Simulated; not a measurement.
# C5NH5, r2SCAN: a self-consistent calculation at fixed positions

Program: an electronic-structure code (development build), plane waves with its own PAW datasets. The system is an isolated atom, molecule or cluster in a periodic box.

## Input

Lengths are in Å, energies in eV and positions fractional. Keys for the starting density, mixing and convergence are left out.

```yaml
crystal:
  lattice:
    - [11.28081, 0.0, 0.0]
    - [0.0, 15.579711, 0.0]
    - [0.0, 0.0, 16.02785]
  atoms:
    - { symbol: C, position: [0.496112342, 0.583983578, 0.537324437] }
    - { symbol: C, position: [0.501898153, 0.579643567, 0.446790774] }
    - { symbol: C, position: [0.499880733, 0.496824072, 0.411525229] }
    - { symbol: C, position: [0.506612946, 0.41807829, 0.467471101] }
    - { symbol: "N", position: [0.495763783, 0.431853967, 0.548878549] }
    - { symbol: C, position: [0.496782014, 0.511084599, 0.5845956] }
    - { symbol: H, position: [0.493387054, 0.642752981, 0.563696945] }
    - { symbol: H, position: [0.500918163, 0.628511559, 0.412072346] }
    - { symbol: H, position: [0.501049573, 0.484867733, 0.347258395] }
    - { symbol: H, position: [0.504937603, 0.357247019, 0.438865927] }
    - { symbol: H, position: [0.493689777, 0.514763828, 0.652741605] }
kpoints:
  mp_grid: { grid: [1, 1, 1], shift: [0.0, 0.0, 0.0] }
magnetization:
  spin_polarized: false
scf:
  occupations: { method: gaussian, width: 0.1987 }
  lower_state_search: "off"
hamiltonian:
  pseudopotentials: { kind: paw }
  xc: r2scan
basis:
  ecutwfc: 500
```

## Result

- Free energy: -1721.2552 eV per cell, -156.4777 eV per atom (its zero depends on the PAW datasets)
- Energy extrapolated to zero smearing: -1721.2552 eV per cell
- Valence electrons: 30
- k-points at the start of the run: 1
- Spin: not polarised

Electrons near each atom are the smooth valence density's integral over a sphere (radii in Å: C 1.06, N 1.02, H 0.66). The spheres may overlap, only waves up to 11 Å⁻¹ are summed, and the values aren't ionic charges.

| Atom | Electrons |
|---|---|
| C 1 | 4.74 |
| C 2 | 4.71 |
| C 3 | 4.51 |
| C 4 | 4.68 |
| N 5 | 5.46 |
| C 6 | 4.82 |
| H 7 | 0.99 |
| H 8 | 1.09 |
| H 9 | 0.93 |
| H 10 | 0.92 |
| H 11 | 0.87 |

Long-wave Fourier components of the smooth valence density, as its integral over the cell times exp(-iG·r), in electrons:

| h k l | d, Å | Re | Im |
|---|---|---|---|
| 0 0 1 | 16.028 | -26.6 | -0.16 |
| 0 1 0 | 15.580 | -26.4 | 0.67 |
| 1 0 0 | 11.281 | -28.8 | -0.14 |
| 0 1 1 | 11.172 | 23.2 | -0.46 |
| 0 1 -1 | 11.172 | 23.4 | -0.58 |
| 1 0 1 | 9.225 | 25.8 | 0.26 |
| 1 0 -1 | 9.225 | 25.3 | -0.04 |
| 1 1 0 | 9.137 | 25.5 | -0.50 |
| 1 -1 0 | 9.137 | 25.3 | 0.77 |
| 0 0 2 | 8.014 | 18.1 | 0.11 |
| 1 1 1 | 7.938 | -22.6 | 0.33 |
| 1 1 -1 | 7.938 | -22.4 | 0.43 |
| 1 -1 1 | 7.938 | -22.5 | -0.64 |
| 1 -1 -1 | 7.938 | -22.1 | -0.56 |

This state isn't known to be the ground state.
